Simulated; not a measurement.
# Os3Sc, r2SCAN: a self-consistent calculation at fixed positions

Program: an electronic-structure code (development build), plane waves with its own PAW datasets. The cell is a known structure type with other elements put in, at an estimated volume. It was generated, and needn't be a real material.

## Input

Lengths are in Å, energies in eV and positions fractional. Keys for the starting density, mixing and convergence are left out.

```yaml
crystal:
  lattice:
    - [3.981926, 0.0, 0.0]
    - [0.0, 3.981926, 0.0]
    - [0.0, 0.0, 3.981926]
  atoms:
    - { symbol: Os, position: [0.0, 0.5, 0.5] }
    - { symbol: Os, position: [0.5, 0.0, 0.5] }
    - { symbol: Os, position: [0.5, 0.5, 0.0] }
    - { symbol: Sc, position: [0.0, 0.0, 0.0] }
kpoints:
  mp_grid: { grid: [5, 5, 5], shift: [0.0, 0.0, 0.0] }
magnetization:
  spin_polarized: false
scf:
  occupations: { method: fermi_dirac }
  lower_state_search: "off"
hamiltonian:
  pseudopotentials: { kind: paw }
  xc: r2scan
basis:
  ecutwfc: 500
```

## Result

- Free energy: -36333.0728 eV per cell, -9083.2682 eV per atom (its zero depends on the PAW datasets)
- Energy extrapolated to zero smearing: -36332.9886 eV per cell
- Valence electrons: 59
- k-points at the start of the run: 10
- Spin: not polarised

Electrons near each atom are the smooth valence density's integral over a sphere (radii in Å: Os 1.40, Sc 1.40). The spheres may overlap, only waves up to 11 Å⁻¹ are summed, and the values aren't ionic charges.

| Atom | Electrons |
|---|---|
| Os 1 | 14.89 |
| Os 2 | 14.89 |
| Os 3 | 14.89 |
| Sc 4 | 9.98 |

Long-wave Fourier components of the smooth valence density, as its integral over the cell times exp(-iG·r), in electrons:

| h k l | d, Å | Re | Im |
|---|---|---|---|
| 0 0 1 | 3.982 | -3.61 | 0.00 |
| 0 1 0 | 3.982 | -3.61 | 0.00 |
| 1 0 0 | 3.982 | -3.61 | 0.00 |
| 0 1 1 | 2.816 | -2.51 | 0.00 |
| 0 1 -1 | 2.816 | -2.51 | 0.00 |
| 1 0 1 | 2.816 | -2.51 | 0.00 |
| 1 0 -1 | 2.816 | -2.51 | 0.00 |
| 1 1 0 | 2.816 | -2.51 | 0.00 |
| 1 -1 0 | 2.816 | -2.51 | 0.00 |
| 1 1 1 | 2.299 | 24.1 | 0.00 |
| 1 1 -1 | 2.299 | 24.1 | 0.00 |
| 1 -1 1 | 2.299 | 24.1 | 0.00 |
| 1 -1 -1 | 2.299 | 24.1 | 0.00 |
| 0 0 2 | 1.991 | 19.1 | 0.00 |

This state isn't known to be the ground state.
